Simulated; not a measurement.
# Ni4Li2Sn2, r2SCAN: a self-consistent calculation at fixed positions

Program: an electronic-structure code (development build), plane waves with its own PAW datasets. The cell is strained, with displaced atoms. It was generated, and needn't be a real material.

## Input

Lengths are in Å, energies in eV and positions fractional. Keys for the starting density, mixing and convergence are left out.

```yaml
crystal:
  lattice:
    - [-3.014944, 6.030812, 3.088867]
    - [2.932448, 0.016118, 2.974135]
    - [2.922659, 2.956309, 0.025908]
  atoms:
    - { symbol: Ni, position: [0.093339, 0.337525, 0.274632] }
    - { symbol: Ni, position: [0.614676, 0.91481, 0.175476] }
    - { symbol: Ni, position: [0.355492, 0.118175, 0.762251] }
    - { symbol: Ni, position: [0.89347, 0.647909, 0.697462] }
    - { symbol: Li, position: [0.222521, 0.720711, 0.514794] }
    - { symbol: Li, position: [0.750155, 0.26607, 0.496246] }
    - { symbol: Sn, position: [0.026228, 0.949678, 0.981792] }
    - { symbol: Sn, position: [0.520481, 0.455195, 0.956314] }
kpoints:
  mp_grid: { grid: [3, 5, 5], shift: [0.5, 0.5, 0.0] }
magnetization:
  spin_polarized: false
scf:
  occupations: { method: fermi_dirac }
  lower_state_search: "off"
hamiltonian:
  pseudopotentials: { kind: paw }
  xc: r2scan
basis:
  ecutwfc: 500
```

## Result

- Free energy: -35868.5982 eV per cell, -4483.5748 eV per atom (its zero depends on the PAW datasets)
- Energy extrapolated to zero smearing: -35868.5243 eV per cell
- Valence electrons: 106
- k-points at the start of the run: 38
- Spin: not polarised

Electrons near each atom are the smooth valence density's integral over a sphere (radii in Å: Ni 1.38, Li 1.40, Sn 1.40). The spheres may overlap, only waves up to 11 Å⁻¹ are summed, and the values aren't ionic charges.

| Atom | Electrons |
|---|---|
| Ni 1 | 17.91 |
| Ni 2 | 17.87 |
| Ni 3 | 17.79 |
| Ni 4 | 17.80 |
| Li 5 | 3.35 |
| Li 6 | 3.26 |
| Sn 7 | 12.77 |
| Sn 8 | 12.65 |

Long-wave Fourier components of the smooth valence density, as its integral over the cell times exp(-iG·r), in electrons:

| h k l | d, Å | Re | Im |
|---|---|---|---|
| 1 0 0 | 6.993 | 4.67 | -1.46 |
| 0 1 0 | 3.568 | 6.36 | -2.94 |
| 1 0 1 | 3.552 | -7.85 | -0.40 |
| 0 1 1 | 3.546 | 4.59 | -1.52 |
| 2 0 0 | 3.497 | 21.0 | -5.60 |
| 1 1 1 | 3.432 | 7.23 | 4.74 |
| 1 -1 0 | 3.409 | 9.77 | -8.65 |
| 0 0 1 | 3.393 | 14.3 | 4.53 |
| 1 1 0 | 2.989 | -32.7 | 1.02 |
| 2 0 1 | 2.981 | -31.7 | -15.7 |
| 1 -1 -1 | 2.948 | -36.6 | -7.02 |
| 2 1 1 | 2.761 | -4.39 | -3.57 |
| 2 -1 0 | 2.727 | -0.58 | -4.93 |
| 1 0 -1 | 2.718 | -13.4 | 2.69 |

This state isn't known to be the ground state.
